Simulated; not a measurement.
# Ga2Ti2O6, HSE06: a self-consistent calculation at fixed positions

Program: an electronic-structure code (development build), plane waves with its own PAW datasets. The cell is a known structure type with other elements put in, at an estimated volume. It was generated, and needn't be a real material.

## Input

Lengths are in Å, energies in eV and positions fractional. Keys for the starting density, mixing and convergence are left out.

```yaml
crystal:
  lattice:
    - [2.325739, -4.501229, 0.0]
    - [2.325739, -1.649769, -4.187998]
    - [5.51869, 0.0, 0.0]
  atoms:
    - { symbol: Ga, position: [0.642, 0.642, 0.074] }
    - { symbol: Ga, position: [0.358, 0.358, 0.926] }
    - { symbol: Ti, position: [0.858, 0.858, 0.426] }
    - { symbol: Ti, position: [0.142, 0.142, 0.574] }
    - { symbol: O, position: [0.055, 0.75, 0.75] }
    - { symbol: O, position: [0.445, 0.055, 0.75] }
    - { symbol: O, position: [0.75, 0.445, 0.75] }
    - { symbol: O, position: [0.945, 0.25, 0.25] }
    - { symbol: O, position: [0.555, 0.945, 0.25] }
    - { symbol: O, position: [0.25, 0.555, 0.25] }
kpoints:
  mp_grid: { grid: [3, 3, 2], shift: [0, 0, 0] }
magnetization:
  spin_polarized: false
scf:
  occupations: { method: fermi_dirac, width: 0.0149 }
hamiltonian:
  pseudopotentials: { kind: paw }
  xc: hse06
basis:
  ecutwfc: 420
```

## Result

The hybrid ran on the mesh above. Its free energy and density were then corrected to a 4×4×4 mesh, by adding the change that a PBE run showed between the two meshes.

- Free energy: -15976.1342 eV per cell, -1597.6134 eV per atom (its zero depends on the PAW datasets)
- Valence electrons: 86
- k-points at the start of the run: 10
- Spin: not polarised

Electrons near each atom are the smooth valence density's integral over a sphere (radii in Å: Ga 1.40, Ti 1.40, O 0.95). The spheres may overlap, only waves up to 11 Å⁻¹ are summed, and the values aren't ionic charges.

| Atom | Electrons |
|---|---|
| Ga 1 | 12.59 |
| Ga 2 | 12.59 |
| Ti 3 | 11.57 |
| Ti 4 | 11.57 |
| O 5 | 5.79 |
| O 6 | 5.79 |
| O 7 | 5.79 |
| O 8 | 5.79 |
| O 9 | 5.79 |
| O 10 | 5.79 |

Long-wave Fourier components of the smooth valence density, as its integral over the cell times exp(-iG·r), in electrons:

| h k l | d, Å | Re | Im |
|---|---|---|---|
| 0 0 1 | 4.680 | 2.53 | 0.00 |
| 1 0 0 | 4.188 | -1.91 | 0.00 |
| 0 1 0 | 4.188 | -1.88 | 0.00 |
| 1 1 1 | 4.188 | -1.87 | 0.00 |
| 1 0 1 | 3.721 | -11.0 | 0.00 |
| 1 1 0 | 3.721 | -11.0 | 0.00 |
| 0 1 1 | 3.721 | -10.9 | 0.00 |
| 1 0 -1 | 2.741 | -24.9 | 0.00 |
| 0 1 -1 | 2.741 | -25.0 | 0.00 |
| 1 1 2 | 2.741 | -25.0 | 0.00 |
| 2 1 1 | 2.533 | 17.2 | 0.00 |
| 1 2 1 | 2.533 | 17.3 | 0.00 |
| 1 -1 0 | 2.533 | 17.2 | 0.00 |
| 1 1 -1 | 2.365 | 1.02 | 0.00 |

This state isn't known to be the ground state.
